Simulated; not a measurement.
# Li8Pt7, PBE: a self-consistent calculation at fixed positions

Program: an electronic-structure code (development build), plane waves with its own PAW datasets. The cell is a crystal's, with a point defect. It was generated, and needn't be a real material.

## Input

Lengths are in Å, energies in eV and positions fractional. Keys for the starting density, mixing and convergence are left out.

```yaml
crystal:
  lattice:
    - [5.572266, 0.030384, -0.013534]
    - [-2.75982, 4.816178, -0.006226]
    - [-0.020966, -0.023241, 8.558152]
  atoms:
    - { symbol: Li, position: [0.06819, 0.334817, 0.243291] }
    - { symbol: Li, position: [0.226883, 0.336544, 0.758041] }
    - { symbol: Li, position: [0.126414, 0.820715, 0.282726] }
    - { symbol: Li, position: [0.210531, 0.879502, 0.70718] }
    - { symbol: Li, position: [0.632926, 0.295775, 0.261507] }
    - { symbol: Li, position: [0.67, 0.327837, 0.770387] }
    - { symbol: Li, position: [0.714205, 0.917909, 0.248646] }
    - { symbol: Li, position: [0.656277, 0.862737, 0.690109] }
    - { symbol: Pt, position: [0.054617, 0.039026, 0.012363] }
    - { symbol: Pt, position: [0.006133, 0.993866, 0.468855] }
    - { symbol: Pt, position: [0.983463, 0.470331, 0.006959] }
    - { symbol: Pt, position: [0.953697, 0.53286, 0.49278] }
    - { symbol: Pt, position: [0.423152, 0.964873, 0.011873] }
    - { symbol: Pt, position: [0.474183, 0.520567, 0.011854] }
    - { symbol: Pt, position: [0.551963, 0.5133, 0.530952] }
kpoints:
  mp_grid: { grid: [4, 4, 2], shift: [0.5, 0.5, 0.5] }
magnetization:
  spin_polarized: false
scf:
  occupations: { method: fermi_dirac }
  lower_state_search: "off"
hamiltonian:
  pseudopotentials: { kind: paw }
  xc: pbe
basis:
  ecutwfc: 420
```

## Result

- Free energy: -89300.2912 eV per cell, -5953.3527 eV per atom (its zero depends on the PAW datasets)
- Energy extrapolated to zero smearing: -89300.1963 eV per cell
- Valence electrons: 150
- k-points at the start of the run: 16
- Spin: not polarised

Electrons near each atom are the smooth valence density's integral over a sphere (radii in Å: Li 1.40, Pt 1.40). The spheres may overlap, only waves up to 11 Å⁻¹ are summed, and the values aren't ionic charges.

| Atom | Electrons |
|---|---|
| Li 1 | 3.35 |
| Li 2 | 3.03 |
| Li 3 | 3.66 |
| Li 4 | 2.83 |
| Li 5 | 2.89 |
| Li 6 | 2.99 |
| Li 7 | 3.06 |
| Li 8 | 3.11 |
| Pt 9 | 17.24 |
| Pt 10 | 17.13 |
| Pt 11 | 17.04 |
| Pt 12 | 17.37 |
| Pt 13 | 17.21 |
| Pt 14 | 17.02 |
| Pt 15 | 17.28 |

Long-wave Fourier components of the smooth valence density, as its integral over the cell times exp(-iG·r), in electrons:

| h k l | d, Å | Re | Im |
|---|---|---|---|
| 0 0 1 | 8.558 | 15.5 | -5.63 |
| 1 0 0 | 4.850 | 16.0 | -3.43 |
| 0 1 0 | 4.831 | -12.7 | 1.92 |
| 1 -1 0 | 4.804 | 14.4 | -11.3 |
| 0 0 2 | 4.279 | 78.0 | -7.08 |
| 1 0 -1 | 4.232 | -13.2 | -10.7 |
| 0 1 -1 | 4.217 | 11.8 | -1.67 |
| 1 0 1 | 4.207 | -12.7 | -27.8 |
| 0 1 1 | 4.197 | 11.5 | -13.0 |
| 1 -1 -1 | 4.192 | -15.3 | 9.68 |
| 1 -1 1 | 4.187 | -13.6 | 12.9 |
| 1 0 -2 | 3.220 | 12.0 | -14.6 |
| 0 1 -2 | 3.212 | -14.2 | -0.75 |
| 1 -1 -2 | 3.198 | 10.1 | -6.71 |

This state isn't known to be the ground state.
